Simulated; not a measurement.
# NLa, a composed functional: a self-consistent calculation at fixed positions

Program: an electronic-structure code (development build), plane waves with its own PAW datasets. The cell is a known structure type with other elements put in, at an estimated volume. It was generated, and needn't be a real material.

## Input

Lengths are in Å, energies in eV and positions fractional. Keys for the starting density, mixing and convergence are left out.

```yaml
crystal:
  lattice:
    - [0.0, 2.622516, 2.622516]
    - [2.622516, 0.0, 2.622516]
    - [2.622516, 2.622516, 0.0]
  atoms:
    - { symbol: "N", position: [0.0, 0.0, 0.0] }
    - { symbol: La, position: [0.5, 0.5, 0.5] }
kpoints:
  mp_grid: { grid: [4, 4, 4], shift: [0, 0, 0] }
magnetization:
  spin_polarized: false
scf:
  occupations: { method: fermi_dirac }
hamiltonian:
  pseudopotentials: { kind: paw }
  xc:
    exchange: pbe
    correlation: pbe
    exx: { coeff: 0.342, omega: 0.299 }
basis:
  ecutwfc: 420
```

## Result

The hybrid ran on the mesh above. Its free energy and density were then corrected to a 6×6×6 mesh, by adding the change that a PBE run showed between the two meshes.

- Free energy: -6642.6366 eV per cell, -3321.3183 eV per atom (its zero depends on the PAW datasets)
- Valence electrons: 16
- k-points at the start of the run: 8
- Spin: not polarised

Electrons near each atom are the smooth valence density's integral over a sphere (radii in Å: N 1.02, La 1.40). The spheres may overlap, only waves up to 11 Å⁻¹ are summed, and the values aren't ionic charges.

| Atom | Electrons |
|---|---|
| N 1 | 4.81 |
| La 2 | 8.22 |

Long-wave Fourier components of the smooth valence density, as its integral over the cell times exp(-iG·r), in electrons:

| h k l | d, Å | Re | Im |
|---|---|---|---|
| 0 1 0 | 3.028 | -0.48 | 0.00 |
| 1 0 0 | 3.028 | -0.48 | 0.00 |
| 1 1 1 | 3.028 | -0.48 | 0.00 |
| 0 0 1 | 3.028 | -0.48 | 0.00 |
| 0 1 1 | 2.623 | 6.28 | 0.00 |
| 1 0 1 | 2.623 | 6.28 | 0.00 |
| 1 1 0 | 2.623 | 6.28 | 0.00 |
| 1 2 1 | 1.854 | 2.67 | 0.00 |
| 1 -1 0 | 1.854 | 2.67 | 0.00 |
| 2 1 1 | 1.854 | 2.67 | 0.00 |
| 0 1 -1 | 1.854 | 2.67 | 0.00 |
| 1 0 -1 | 1.854 | 2.67 | 0.00 |
| 1 1 2 | 1.854 | 2.67 | 0.00 |
| 0 2 1 | 1.581 | 0.78 | 0.00 |

This state isn't known to be the ground state.
